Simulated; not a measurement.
# Si2Cl, a composed functional: a self-consistent calculation at fixed positions

Program: an electronic-structure code (development build), plane waves with its own PAW datasets. The cell is a known structure type with other elements put in, at an estimated volume. It was generated, and needn't be a real material.

## Input

Lengths are in Å, energies in eV and positions fractional. Keys for the starting density, mixing and convergence are left out.

```yaml
crystal:
  lattice:
    - [3.813225, 0.0, 0.0]
    - [-1.906612, 3.302352, 0.0]
    - [0.0, 0.0, 4.100455]
  atoms:
    - { symbol: Si, position: [0.3333, 0.6667, 0.5] }
    - { symbol: Si, position: [0.6666, 0.3333, 0.5] }
    - { symbol: Cl, position: [0.0, 0.0, 0.0] }
kpoints:
  mp_grid: { grid: [5, 5, 5], shift: [0.0, 0.0, 0.5] }
magnetization:
  spin_polarized: false
scf:
  occupations: { method: fermi_dirac }
  lower_state_search: "off"
hamiltonian:
  pseudopotentials: { kind: paw }
  xc: { exchange: r2scan, correlation: pbesol }
basis:
  ecutwfc: 500
```

## Result

- Free energy: -2368.0064 eV per cell, -789.3355 eV per atom (its zero depends on the PAW datasets)
- Energy extrapolated to zero smearing: -2367.9906 eV per cell
- Valence electrons: 15
- k-points at the start of the run: 27
- Spin: not polarised

Electrons near each atom are the smooth valence density's integral over a sphere (radii in Å: Si 1.40, Cl 1.28). The spheres may overlap, only waves up to 11 Å⁻¹ are summed, and the values aren't ionic charges.

| Atom | Electrons |
|---|---|
| Si 1 | 3.71 |
| Si 2 | 3.71 |
| Cl 3 | 6.24 |

Long-wave Fourier components of the smooth valence density, as its integral over the cell times exp(-iG·r), in electrons:

| h k l | d, Å | Re | Im |
|---|---|---|---|
| 0 0 1 | 4.101 | 0.79 | 0.00 |
| 0 1 0 | 3.302 | 2.61 | 0.00 |
| 1 -1 0 | 3.302 | 2.61 | 0.00 |
| 1 0 0 | 3.302 | 2.61 | 0.00 |
| 0 1 1 | 2.572 | 3.43 | 0.00 |
| 0 1 -1 | 2.572 | 3.43 | 0.00 |
| 1 0 1 | 2.572 | 3.43 | 0.00 |
| 1 0 -1 | 2.572 | 3.43 | 0.00 |
| 1 -1 1 | 2.572 | 3.43 | 0.00 |
| 1 -1 -1 | 2.572 | 3.43 | 0.00 |
| 0 0 2 | 2.050 | 2.10 | 0.00 |
| 1 1 0 | 1.907 | 0.78 | 0.00 |
| 1 -2 0 | 1.907 | 0.78 | 0.00 |
| 2 -1 0 | 1.907 | 0.78 | 0.00 |

This state isn't known to be the ground state.
